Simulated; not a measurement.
# K2Au2O4, a composed functional: a self-consistent calculation at fixed positions

Program: an electronic-structure code (development build), plane waves with its own PAW datasets. The cell is a known structure type with other elements put in, at an estimated volume. It was generated, and needn't be a real material.

## Input

Lengths are in Å, energies in eV and positions fractional. Keys for the starting density, mixing and convergence are left out.

```yaml
crystal:
  lattice:
    - [4.180613, 0.0, 0.0]
    - [2.090307, -6.102541, 0.0]
    - [0.0, 0.0, -6.100931]
  atoms:
    - { symbol: K, position: [0.312, 0.376, 0.75] }
    - { symbol: K, position: [0.688, 0.624, 0.25] }
    - { symbol: Au, position: [0.984, 0.032, 0.75] }
    - { symbol: Au, position: [0.016, 0.968, 0.25] }
    - { symbol: O, position: [0.118, 0.764, 0.0] }
    - { symbol: O, position: [0.882, 0.236, 0.5] }
    - { symbol: O, position: [0.882, 0.236, 0.0] }
    - { symbol: O, position: [0.118, 0.764, 0.5] }
kpoints:
  mp_grid: { grid: [5, 3, 3], shift: [0.5, 0.5, 0.5] }
magnetization:
  spin_polarized: false
scf:
  occupations: { method: fermi_dirac }
  lower_state_search: "off"
hamiltonian:
  pseudopotentials: { kind: paw }
  xc: { exchange: { b88: 0.81, slater: 0.19 }, correlation: pbe }
basis:
  ecutwfc: 420
```

## Result

- Free energy: -31534.2746 eV per cell, -3941.7843 eV per atom (its zero depends on the PAW datasets)
- Energy extrapolated to zero smearing: -31534.2735 eV per cell
- Valence electrons: 80
- k-points at the start of the run: 16
- Spin: not polarised

Electrons near each atom are the smooth valence density's integral over a sphere (radii in Å: K 1.40, Au 1.40, O 0.95). The spheres may overlap, only waves up to 11 Å⁻¹ are summed, and the values aren't ionic charges.

| Atom | Electrons |
|---|---|
| K 1 | 7.90 |
| K 2 | 7.90 |
| Au 3 | 18.05 |
| Au 4 | 18.05 |
| O 5 | 5.55 |
| O 6 | 5.55 |
| O 7 | 5.55 |
| O 8 | 5.55 |

Long-wave Fourier components of the smooth valence density, as its integral over the cell times exp(-iG·r), in electrons:

| h k l | d, Å | Re | Im |
|---|---|---|---|
| 0 1 0 | 6.103 | 23.8 | 0.00 |
| 0 1 1 | 4.315 | 15.0 | 0.00 |
| 0 1 -1 | 4.315 | -15.0 | 0.00 |
| 1 0 0 | 3.955 | 38.1 | 0.00 |
| 1 1 0 | 3.955 | 38.1 | 0.00 |
| 1 0 1 | 3.319 | 7.70 | 0.00 |
| 1 0 -1 | 3.319 | -7.70 | 0.00 |
| 1 1 1 | 3.319 | -7.70 | 0.00 |
| 1 1 -1 | 3.319 | 7.70 | 0.00 |
| 0 2 0 | 3.051 | 3.86 | 0.00 |
| 0 0 2 | 3.050 | -15.7 | 0.00 |
| 1 -1 0 | 2.916 | 19.9 | 0.00 |
| 1 2 0 | 2.916 | 19.9 | 0.00 |
| 0 2 1 | 2.729 | -0.88 | 0.00 |

This state isn't known to be the ground state.
